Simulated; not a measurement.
# Ge2Zn2P4, PBE: a self-consistent calculation at fixed positions

Program: an electronic-structure code (development build), plane waves with its own PAW datasets. The cell matches entry 2310649 of the Crystallography Open Database, at 1.044 times its volume per atom.

## Input

Lengths are in Å, energies in eV and positions fractional. Keys for the starting density, mixing and convergence are left out.

```yaml
crystal:
  lattice:
    - [0.0, 5.538289, 0.0]
    - [5.538289, 0.0, 0.0]
    - [2.769144, 2.769144, -5.457142]
  atoms:
    - { symbol: Ge, position: [0.5, 0.5, 0.0], spin: 0.125 }
    - { symbol: Ge, position: [0.25, 0.75, 0.5], spin: 0.125 }
    - { symbol: Zn, position: [0.0, 0.0, 0.0], spin: 0.125 }
    - { symbol: Zn, position: [0.75, 0.25, 0.5], spin: 0.125 }
    - { symbol: P, position: [0.375, 0.389, 0.75], spin: 0.125 }
    - { symbol: P, position: [0.611, 0.125, 0.25], spin: 0.125 }
    - { symbol: P, position: [0.875, 0.861, 0.75], spin: 0.125 }
    - { symbol: P, position: [0.139, 0.625, 0.25], spin: 0.125 }
kpoints:
  mp_grid: { grid: [4, 4, 4], shift: [0.0, 0.0, 0.0] }
magnetization:
  spin_polarized: true
scf:
  occupations: { method: fermi_dirac, width: 0.0258 }
hamiltonian:
  pseudopotentials: { kind: paw }
  xc: pbe
basis:
  ecutwfc: 420
total_charge: 1.0
```

## Result

- Free energy: -18258.7900 eV per cell, -2282.3487 eV per atom (its zero depends on the PAW datasets)
- Energy extrapolated to zero smearing: -18258.7831 eV per cell
- Valence electrons: 71
- k-points at the start of the run: 13
- Spin: collinear, with every site's spin moment under 0.01 μB

Electrons near each atom are the smooth valence density's integral over a sphere (radii in Å: Ge 1.40, Zn 1.40, P 1.39). The spheres may overlap, only waves up to 11 Å⁻¹ are summed, and the values aren't ionic charges.

| Atom | Electrons |
|---|---|
| Ge 1 | 13.11 |
| Ge 2 | 13.11 |
| Zn 3 | 11.29 |
| Zn 4 | 11.29 |
| P 5 | 4.48 |
| P 6 | 4.48 |
| P 7 | 4.48 |
| P 8 | 4.48 |

Long-wave Fourier components of the smooth valence density, as its integral over the cell times exp(-iG·r), in electrons:

| h k l | d, Å | Re | Im |
|---|---|---|---|
| 0 1 1 | 4.939 | -1.96 | -1.96 |
| 1 0 1 | 4.939 | -1.96 | 1.96 |
| 0 1 0 | 4.939 | -1.96 | 1.96 |
| 1 0 0 | 4.939 | -1.96 | -1.96 |
| 1 1 0 | 3.182 | 37.2 | 7.95 |
| 1 1 2 | 3.182 | 37.2 | -7.95 |
| 1 -1 1 | 3.182 | 37.2 | 7.95 |
| 1 -1 -1 | 3.182 | 37.2 | -7.95 |
| 0 1 2 | 3.041 | -0.94 | 0.94 |
| 0 1 -1 | 3.041 | -0.94 | -0.94 |
| 1 0 2 | 3.041 | -0.94 | -0.94 |
| 1 0 -1 | 3.041 | -0.94 | 0.94 |
| 0 2 1 | 2.769 | 28.7 | 0.00 |
| 2 0 1 | 2.769 | 28.7 | 0.00 |

This state isn't known to be the ground state.
